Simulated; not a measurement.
# CuCe, r2SCAN +U: a self-consistent calculation at fixed positions

Program: an electronic-structure code (development build), plane waves with its own PAW datasets. The cell is a known structure type with other elements put in, at an estimated volume. It was generated, and needn't be a real material.

## Input

Lengths are in Å, energies in eV and positions fractional. Keys for the starting density, mixing and convergence are left out.

```yaml
crystal:
  lattice:
    - [3.576281, 0.0, 0.0]
    - [0.0, 3.576281, 0.0]
    - [0.0, 0.0, 3.576281]
  atoms:
    - { symbol: Cu, position: [0.0, 0.0, 0.0] }
    - { symbol: Ce, position: [0.5, 0.5, 0.5] }
kpoints:
  mp_grid: { grid: [5, 5, 5], shift: [0.0, 0.0, 0.0] }
magnetization:
  spin_polarized: false
scf:
  occupations: { method: cold, width: 0.0247 }
hamiltonian:
  pseudopotentials: { kind: paw }
  xc: r2scan
  hubbard:
    projectors: all-electron-ortho-atomic
    sites:
      - { species: Ce, l: f, u_eff: 6.68 }
      - { species: Cu, l: d, u_eff: 6.13 }
basis:
  ecutwfc: 500
```

## Result

- Free energy: -13217.8143 eV per cell, -6608.9072 eV per atom (its zero depends on the PAW datasets)
- Energy extrapolated to zero smearing: -13217.8143 eV per cell
- Valence electrons: 31
- k-points at the start of the run: 63 (the crystal's symmetry wasn't imposed)
- Spin: not polarised

Electrons near each atom are the smooth valence density's integral over a sphere (radii in Å: Cu 1.40, Ce 1.40). The spheres may overlap, only waves up to 11 Å⁻¹ are summed, and the values aren't ionic charges.

| Atom | Electrons |
|---|---|
| Cu 1 | 18.52 |
| Ce 2 | 9.34 |

Eigenvalues of the Hubbard occupation matrices (for one spin):

- Cu 1 3d: 0.98 0.98 0.98 0.98 0.99
- Ce 2 4f: 0.00 0.00 0.00 0.00 0.01 0.01 0.41

Long-wave Fourier components of the smooth valence density, as the integral over the cell of the density times exp(-iG·r), in electrons:

| h k l | d, Å | Re | Im |
|---|---|---|---|
| 0 0 1 | 3.576 | 9.94 | 0.00 |
| 0 1 0 | 3.576 | 9.94 | 0.00 |
| 1 0 0 | 3.576 | 9.95 | 0.00 |
| 0 1 1 | 2.529 | 16.5 | 0.00 |
| 0 1 -1 | 2.529 | 16.5 | 0.00 |
| 1 0 1 | 2.529 | 16.5 | 0.00 |
| 1 0 -1 | 2.529 | 16.5 | 0.00 |
| 1 1 0 | 2.529 | 16.5 | 0.00 |
| 1 -1 0 | 2.529 | 16.5 | 0.00 |
| 1 1 1 | 2.065 | 9.89 | 0.00 |
| 1 1 -1 | 2.065 | 9.89 | 0.00 |
| 1 -1 1 | 2.065 | 9.89 | 0.00 |
| 1 -1 -1 | 2.065 | 9.89 | 0.00 |
| 0 0 2 | 1.788 | 11.1 | 0.00 |

This state isn't known to be the ground state. Spin polarisation was switched off, and a magnetic state may lie much lower.
